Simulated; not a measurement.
# Si2LuPt2, PBE: a self-consistent calculation at fixed positions

Program: an electronic-structure code (development build), plane waves with its own PAW datasets. The cell is strained, with displaced atoms. It was generated, and needn't be a real material.

## Input

Lengths are in Å, energies in eV and positions fractional. Keys for the starting density, mixing and convergence are left out.

```yaml
crystal:
  lattice:
    - [-0.143099, 4.126886, -0.024426]
    - [4.075412, -0.143099, -0.006745]
    - [1.974341, 2.021533, -4.965788]
  atoms:
    - { symbol: Si, position: [0.377192, 0.394337, 0.239315] }
    - { symbol: Si, position: [0.624234, 0.628102, 0.743835] }
    - { symbol: Lu, position: [0.980366, 0.00789, 0.99088] }
    - { symbol: Pt, position: [0.770673, 0.260051, 0.501737] }
    - { symbol: Pt, position: [0.239386, 0.763394, 0.501584] }
kpoints:
  mp_grid: { grid: [5, 5, 4], shift: [0.5, 0.0, 0.0] }
magnetization:
  spin_polarized: false
scf:
  occupations: { method: fermi_dirac }
  lower_state_search: "off"
hamiltonian:
  pseudopotentials: { kind: paw }
  xc: pbe
basis:
  ecutwfc: 420
```

## Result

- Free energy: -41054.5604 eV per cell, -8210.9121 eV per atom (its zero depends on the PAW datasets)
- Energy extrapolated to zero smearing: -41054.5207 eV per cell
- Valence electrons: 69
- k-points at the start of the run: 51
- Spin: not polarised

Electrons near each atom are the smooth valence density's integral over a sphere (radii in Å: Si 1.40, Lu 1.40, Pt 1.40). The spheres may overlap, only waves up to 11 Å⁻¹ are summed, and the values aren't ionic charges.

| Atom | Electrons |
|---|---|
| Si 1 | 3.92 |
| Si 2 | 4.07 |
| Lu 3 | 22.82 |
| Pt 4 | 17.39 |
| Pt 5 | 17.38 |

Long-wave Fourier components of the smooth valence density, as its integral over the cell times exp(-iG·r), in electrons:

| h k l | d, Å | Re | Im |
|---|---|---|---|
| 0 0 1 | 4.950 | -8.24 | 1.54 |
| 1 0 1 | 3.819 | 13.8 | 3.49 |
| 1 0 0 | 3.787 | 19.1 | 2.32 |
| 0 1 1 | 3.768 | 16.5 | 0.22 |
| 0 1 0 | 3.757 | 16.8 | -0.78 |
| 1 -1 0 | 3.001 | -2.52 | 2.20 |
| 1 1 1 | 2.799 | -2.19 | 4.47 |
| 1 0 2 | 2.591 | 17.9 | 3.68 |
| 1 -1 1 | 2.573 | 33.5 | 4.13 |
| 0 1 2 | 2.568 | 16.5 | 1.03 |
| 1 0 -1 | 2.560 | 14.4 | 1.01 |
| 1 -1 -1 | 2.559 | 33.5 | 2.74 |
| 0 1 -1 | 2.558 | 15.9 | -1.73 |
| 0 0 2 | 2.475 | 31.4 | 1.23 |

This state isn't known to be the ground state.
